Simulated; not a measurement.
# Ba2YbPdO5, r2SCAN: a self-consistent calculation at fixed positions

Program: an electronic-structure code (development build), plane waves with its own PAW datasets. The cell is a crystal's, with a point defect. It was generated, and needn't be a real material.

## Input

Lengths are in Å, energies in eV and positions fractional. Keys for the starting density, mixing and convergence are left out.

```yaml
crystal:
  lattice:
    - [0.137755, 4.011366, 4.12628]
    - [4.351158, -0.138338, 4.402373]
    - [4.078576, 4.014877, 0.134244]
  atoms:
    - { symbol: Ba, position: [0.281508, 0.234897, 0.242932] }
    - { symbol: Ba, position: [0.751301, 0.756023, 0.750783] }
    - { symbol: Yb, position: [0.498644, 0.508747, 0.510648] }
    - { symbol: Pd, position: [0.00821, 0.999726, 0.001825] }
    - { symbol: O, position: [0.744957, 0.262286, 0.253593] }
    - { symbol: O, position: [0.256116, 0.734221, 0.273771] }
    - { symbol: O, position: [0.762386, 0.254471, 0.727077] }
    - { symbol: O, position: [0.252895, 0.252137, 0.736843] }
    - { symbol: O, position: [0.763864, 0.750769, 0.252829] }
kpoints:
  mp_grid: { grid: [4, 4, 4], shift: [0.5, 0.0, 0.5] }
magnetization:
  spin_polarized: false
scf:
  occupations: { method: gaussian, width: 0.0282 }
  lower_state_search: standard
hamiltonian:
  pseudopotentials: { kind: paw }
  xc: r2scan
total_charge: -2
basis:
  ecutwfc: 500
```

## Result

- Free energy: -35546.1362 eV per cell, -3949.5707 eV per atom (its zero depends on the PAW datasets)
- Energy extrapolated to zero smearing: -35546.1362 eV per cell
- Valence electrons: 94
- k-points at the start of the run: 32
- Spin: not polarised

Electrons near each atom are the smooth valence density's integral over a sphere (radii in Å: Ba 1.40, Yb 1.40, Pd 1.40, O 0.95). The spheres may overlap, only waves up to 11 Å⁻¹ are summed, and the values aren't ionic charges.

| Atom | Electrons |
|---|---|
| Ba 1 | 7.48 |
| Ba 2 | 7.47 |
| Yb 3 | 23.12 |
| Pd 4 | 17.60 |
| O 5 | 5.76 |
| O 6 | 5.78 |
| O 7 | 5.77 |
| O 8 | 5.73 |
| O 9 | 5.74 |

Long-wave Fourier components of the smooth valence density, as its integral over the cell times exp(-iG·r), in electrons:

| h k l | d, Å | Re | Im |
|---|---|---|---|
| 0 1 0 | 5.042 | -5.59 | -4.42 |
| 1 1 1 | 4.822 | -5.29 | -4.14 |
| 0 0 1 | 4.624 | -7.19 | -4.28 |
| 1 0 0 | 4.620 | -5.98 | 4.59 |
| 1 1 0 | 4.180 | 27.9 | -0.64 |
| 0 1 1 | 4.130 | 38.2 | -1.74 |
| 1 0 1 | 4.079 | 27.9 | -0.64 |
| 1 2 1 | 3.092 | 30.9 | -2.45 |
| 0 1 -1 | 2.967 | 21.3 | 0.17 |
| 1 -1 0 | 2.947 | 29.6 | -0.58 |
| 2 1 1 | 2.874 | 20.2 | -2.66 |
| 1 1 2 | 2.859 | 28.7 | -3.13 |
| 1 0 -1 | 2.804 | 28.0 | -0.01 |
| 1 2 0 | 2.615 | -6.67 | -2.93 |

This state isn't known to be the ground state.
